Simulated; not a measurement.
# Ni2Hg4, r2SCAN: a self-consistent calculation at fixed positions

Program: an electronic-structure code (development build), plane waves with its own PAW datasets. The cell is a known structure type with other elements put in, then strained and with its atoms displaced. It was generated, and needn't be a real material.

## Input

Lengths are in Å, energies in eV and positions fractional. Keys for the starting density, mixing and convergence are left out.

```yaml
crystal:
  lattice:
    - [-0.004613, 3.800948, 0.099713]
    - [6.020875, -1.907783, -0.075038]
    - [1.008874, -0.134726, -4.991568]
  atoms:
    - { symbol: Ni, position: [0.243248, 0.456431, 0.672237] }
    - { symbol: Ni, position: [0.764517, 0.53295, 0.319014] }
    - { symbol: Hg, position: [0.346996, 0.864079, 0.331973] }
    - { symbol: Hg, position: [0.588276, 0.200748, 0.702488] }
    - { symbol: Hg, position: [0.201651, 0.317238, 0.197624] }
    - { symbol: Hg, position: [0.820999, 0.743129, 0.823006] }
kpoints:
  mp_grid: { grid: [5, 3, 4], shift: [0.5, 0.0, 0.5] }
magnetization:
  spin_polarized: false
scf:
  occupations: { method: fermi_dirac }
  lower_state_search: "off"
hamiltonian:
  pseudopotentials: { kind: paw }
  xc: r2scan
basis:
  ecutwfc: 500
```

## Result

- Free energy: -66999.7505 eV per cell, -11166.6251 eV per atom (its zero depends on the PAW datasets)
- Energy extrapolated to zero smearing: -66999.7073 eV per cell
- Valence electrons: 116
- k-points at the start of the run: 30
- Spin: not polarised

Electrons near each atom are the smooth valence density's integral over a sphere (radii in Å: Ni 1.38, Hg 1.40). The spheres may overlap, only waves up to 11 Å⁻¹ are summed, and the values aren't ionic charges.

| Atom | Electrons |
|---|---|
| Ni 1 | 17.84 |
| Ni 2 | 17.91 |
| Hg 3 | 18.62 |
| Hg 4 | 18.76 |
| Hg 5 | 18.78 |
| Hg 6 | 18.63 |

Long-wave Fourier components of the smooth valence density, as its integral over the cell times exp(-iG·r), in electrons:

| h k l | d, Å | Re | Im |
|---|---|---|---|
| 0 1 0 | 5.894 | -23.4 | -3.02 |
| 0 0 1 | 4.982 | -14.7 | 0.20 |
| 0 1 1 | 4.253 | 8.26 | 3.18 |
| 1 0 0 | 3.623 | -7.92 | -4.98 |
| 1 -1 0 | 3.605 | 3.35 | -8.33 |
| 0 1 -1 | 3.474 | 1.17 | -0.12 |
| 1 -1 -1 | 3.090 | 19.3 | -1.58 |
| 0 2 0 | 2.947 | -8.23 | 14.9 |
| 1 0 1 | 2.946 | -2.58 | 1.68 |
| 1 0 -1 | 2.914 | 20.9 | 8.02 |
| 0 2 1 | 2.796 | 0.56 | -14.3 |
| 1 -1 1 | 2.777 | 8.94 | 6.32 |
| 1 1 0 | 2.742 | -24.3 | 5.79 |
| 1 -2 0 | 2.719 | -30.6 | -6.97 |

This state isn't known to be the ground state.
